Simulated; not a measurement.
# Zn8, r2SCAN: a self-consistent calculation at fixed positions

Program: an electronic-structure code (development build), plane waves with its own PAW datasets. The cell is a known structure type with other elements put in, at an estimated volume, with no exact symmetry. It was generated, and needn't be a real material.

## Input

Lengths are in Å, energies in eV and positions fractional. Keys for the starting density, mixing and convergence are left out.

```yaml
crystal:
  lattice:
    - [5.39773062, 0.00152979, -0.01979814]
    - [-2.69754017, 4.73231892, 0.00916862]
    - [2.68048857, -1.824e-05, 4.99204815]
  atoms:
    - { symbol: Zn, position: [0.046416, 0.335886, 0.266309] }
    - { symbol: Zn, position: [0.03098, 0.831857, 0.219279] }
    - { symbol: Zn, position: [0.526803, 0.317417, 0.183183] }
    - { symbol: Zn, position: [0.572361, 0.827241, 0.223052] }
    - { symbol: Zn, position: [0.535414, 0.17478, 0.690721] }
    - { symbol: Zn, position: [0.436069, 0.650115, 0.787147] }
    - { symbol: Zn, position: [0.965264, 0.170097, 0.766232] }
    - { symbol: Zn, position: [0.94737, 0.657807, 0.710621] }
kpoints:
  mp_grid: { grid: [4, 4, 4], shift: [0.0, 0.0, 0.5] }
magnetization:
  spin_polarized: false
scf:
  occupations: { method: gaussian, width: 0.1252 }
  lower_state_search: "off"
hamiltonian:
  pseudopotentials: { kind: paw }
  xc: r2scan
basis:
  ecutwfc: 500
```

## Result

- Free energy: -26604.4242 eV per cell, -3325.5530 eV per atom (its zero depends on the PAW datasets)
- Energy extrapolated to zero smearing: -26604.4172 eV per cell
- Valence electrons: 96
- k-points at the start of the run: 32
- Spin: not polarised

Electrons near each atom are the smooth valence density's integral over a sphere (radii in Å: Zn 1.40). The spheres may overlap, only waves up to 11 Å⁻¹ are summed, and the values aren't ionic charges.

| Atom | Electrons |
|---|---|
| Zn 1 | 11.34 |
| Zn 2 | 11.24 |
| Zn 3 | 11.26 |
| Zn 4 | 11.26 |
| Zn 5 | 11.30 |
| Zn 6 | 11.20 |
| Zn 7 | 11.25 |
| Zn 8 | 11.27 |

Long-wave Fourier components of the smooth valence density, as its integral over the cell times exp(-iG·r), in electrons:

| h k l | d, Å | Re | Im |
|---|---|---|---|
| 0 0 1 | 5.002 | 4.05 | -0.07 |
| 0 1 0 | 4.733 | -1.68 | -1.38 |
| 1 0 0 | 4.257 | 0.80 | 4.90 |
| 1 -1 0 | 4.255 | -0.87 | 2.47 |
| 1 0 1 | 4.236 | -6.87 | -1.38 |
| 1 -1 1 | 4.235 | 4.37 | -2.68 |
| 0 1 -1 | 3.438 | -1.84 | 4.59 |
| 0 1 1 | 3.437 | 0.76 | -0.06 |
| 1 0 -1 | 2.726 | -1.65 | -0.39 |
| 1 -1 -1 | 2.725 | 5.38 | 7.52 |
| 1 0 2 | 2.709 | 0.81 | 3.80 |
| 1 -1 2 | 2.709 | -20.3 | -3.19 |
| 2 -1 1 | 2.699 | 0.40 | 9.79 |
| 1 1 0 | 2.632 | 1.08 | 5.00 |

This state isn't known to be the ground state.
